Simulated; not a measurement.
# Ru2Al2Br8, a composed functional: a self-consistent calculation at fixed positions

Program: an electronic-structure code (development build), plane waves with its own PAW datasets. The cell is a known structure type with other elements put in, at an estimated volume. It was generated, and needn't be a real material.

## Input

Lengths are in Å, energies in eV and positions fractional. Keys for the starting density, mixing and convergence are left out.

```yaml
crystal:
  lattice:
    - [5.762488, 0.0, 0.0]
    - [0.0, 5.762488, 0.0]
    - [0.0, 0.0, 10.660819]
  atoms:
    - { symbol: Ru, position: [0.5, 0.5, 0.5] }
    - { symbol: Ru, position: [0.5, 0.5, 0.0] }
    - { symbol: Al, position: [0.5, 0.0, 0.25] }
    - { symbol: Al, position: [0.0, 0.5, 0.75] }
    - { symbol: Br, position: [0.74091, 0.22883, 0.37257] }
    - { symbol: Br, position: [0.22883, 0.25909, 0.62743] }
    - { symbol: Br, position: [0.25909, 0.77117, 0.37257] }
    - { symbol: Br, position: [0.77117, 0.74091, 0.62743] }
    - { symbol: Br, position: [0.74091, 0.77117, 0.12743] }
    - { symbol: Br, position: [0.22883, 0.74091, 0.87257] }
    - { symbol: Br, position: [0.25909, 0.22883, 0.12743] }
    - { symbol: Br, position: [0.77117, 0.25909, 0.87257] }
kpoints:
  mp_grid: { grid: [3, 3, 2], shift: [0.5, 0.5, 0.0] }
magnetization:
  spin_polarized: false
scf:
  occupations: { method: fermi_dirac }
  lower_state_search: "off"
hamiltonian:
  pseudopotentials: { kind: paw }
  xc: { exchange: { pbe: 0.19, b88: 0.81 }, correlation: pbe }
basis:
  ecutwfc: 420
```

## Result

- Free energy: -35206.8752 eV per cell, -2933.9063 eV per atom (its zero depends on the PAW datasets)
- Energy extrapolated to zero smearing: -35206.5775 eV per cell
- Valence electrons: 94
- k-points at the start of the run: 6
- Spin: not polarised

Electrons near each atom are the smooth valence density's integral over a sphere (radii in Å: Ru 1.40, Al 1.40, Br 1.40). The spheres may overlap, only waves up to 11 Å⁻¹ are summed, and the values aren't ionic charges.

| Atom | Electrons |
|---|---|
| Ru 1 | 15.02 |
| Ru 2 | 15.02 |
| Al 3 | 2.45 |
| Al 4 | 2.45 |
| Br 5 | 6.19 |
| Br 6 | 6.19 |
| Br 7 | 6.19 |
| Br 8 | 6.19 |
| Br 9 | 6.19 |
| Br 10 | 6.19 |
| Br 11 | 6.19 |
| Br 12 | 6.19 |

Long-wave Fourier components of the smooth valence density, as its integral over the cell times exp(-iG·r), in electrons:

| h k l | d, Å | Re | Im |
|---|---|---|---|
| 0 1 0 | 5.763 | -25.9 | 0.00 |
| 1 0 0 | 5.763 | -25.9 | 0.00 |
| 0 0 2 | 5.330 | 22.2 | 0.00 |
| 0 1 1 | 5.069 | 0.00 | -5.86 |
| 0 1 -1 | 5.069 | 0.00 | 5.86 |
| 1 0 1 | 5.069 | 0.00 | 5.86 |
| 1 0 -1 | 5.069 | 0.00 | -5.86 |
| 1 1 0 | 4.075 | 21.6 | 0.00 |
| 1 -1 0 | 4.075 | 21.6 | 0.00 |
| 0 1 2 | 3.913 | -23.4 | 0.00 |
| 0 1 -2 | 3.913 | -23.4 | 0.00 |
| 1 0 2 | 3.913 | -23.4 | 0.00 |
| 1 0 -2 | 3.913 | -23.4 | 0.00 |
| 1 1 2 | 3.237 | 21.8 | 25.6 |

This state isn't known to be the ground state.
